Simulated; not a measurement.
# Ba2Tb2F12, PBE: a self-consistent calculation at fixed positions

Program: an electronic-structure code (development build), plane waves with its own PAW datasets. The cell is disordered. It was generated, and needn't be a real material.

## Input

Lengths are in Å, energies in eV and positions fractional. Keys for the starting density, mixing and convergence are left out.

```yaml
crystal:
  lattice:
    - [6.445532, -0.821321, -0.207586]
    - [0.194184, 6.989547, -0.396382]
    - [0.605065, -0.337319, 5.918691]
  atoms:
    - { symbol: Ba, position: [0.738522, 0.186754, 0.800267] }
    - { symbol: Ba, position: [0.589045, 0.694627, 0.042216] }
    - { symbol: Tb, position: [0.031766, 0.395848, 0.303149] }
    - { symbol: Tb, position: [0.271764, 0.938848, 0.521822] }
    - { symbol: F, position: [0.956122, 0.78841, 0.272254] }
    - { symbol: F, position: [0.861527, 0.0264, 0.181107] }
    - { symbol: F, position: [0.084414, 0.639901, 0.942713] }
    - { symbol: F, position: [0.23108, 0.868398, 0.958993] }
    - { symbol: F, position: [0.435607, 0.393368, 0.399612] }
    - { symbol: F, position: [0.212645, 0.465499, 0.758826] }
    - { symbol: F, position: [0.719013, 0.619759, 0.480148] }
    - { symbol: F, position: [0.518703, 0.172647, 0.264546] }
    - { symbol: F, position: [0.971155, 0.655056, 0.666246] }
    - { symbol: F, position: [0.458526, 0.604239, 0.59399] }
    - { symbol: F, position: [0.860192, 0.843173, 0.555763] }
    - { symbol: F, position: [0.981956, 0.872757, 0.859584] }
kpoints:
  mp_grid: { grid: [3, 3, 3], shift: [0.5, 0.0, 0.0] }
magnetization:
  spin_polarized: false
scf:
  occupations: { method: fermi_dirac }
  lower_state_search: "off"
hamiltonian:
  pseudopotentials: { kind: paw }
  xc: pbe
basis:
  ecutwfc: 420
```

## Result

- Free energy: -41460.7688 eV per cell, -2591.2981 eV per atom (its zero depends on the PAW datasets)
- Energy extrapolated to zero smearing: -41459.7224 eV per cell
- Valence electrons: 142
- k-points at the start of the run: 14
- Spin: not polarised

Electrons near each atom are the smooth valence density's integral over a sphere (radii in Å: Ba 1.40, Tb 1.40, F 0.96). The spheres may overlap, only waves up to 11 Å⁻¹ are summed, and the values aren't ionic charges.

| Atom | Electrons |
|---|---|
| Ba 1 | 7.30 |
| Ba 2 | 7.29 |
| Tb 3 | 16.66 |
| Tb 4 | 16.66 |
| F 5 | 6.63 |
| F 6 | 6.64 |
| F 7 | 6.59 |
| F 8 | 6.65 |
| F 9 | 6.62 |
| F 10 | 6.59 |
| F 11 | 6.64 |
| F 12 | 6.63 |
| F 13 | 6.66 |
| F 14 | 6.62 |
| F 15 | 6.65 |
| F 16 | 6.65 |

Long-wave Fourier components of the smooth valence density, as its integral over the cell times exp(-iG·r), in electrons:

| h k l | d, Å | Re | Im |
|---|---|---|---|
| 0 1 0 | 6.933 | -3.11 | 25.0 |
| 1 0 0 | 6.456 | 22.9 | -7.68 |
| 0 0 1 | 5.910 | -20.6 | -4.76 |
| 1 -1 0 | 4.950 | -1.84 | -12.8 |
| 0 1 -1 | 4.746 | 24.1 | -0.71 |
| 1 1 0 | 4.528 | 1.14 | 14.3 |
| 1 0 1 | 4.511 | 15.4 | 3.81 |
| 0 1 1 | 4.285 | -12.7 | 0.91 |
| 1 0 -1 | 4.222 | 0.32 | 5.29 |
| 1 -1 1 | 4.051 | -5.17 | 9.35 |
| 1 1 -1 | 3.631 | 12.8 | -0.99 |
| 1 -1 -1 | 3.582 | -14.5 | 11.7 |
| 1 1 1 | 3.558 | 5.32 | 24.1 |
| 0 2 0 | 3.467 | 6.16 | 14.0 |

This state isn't known to be the ground state.
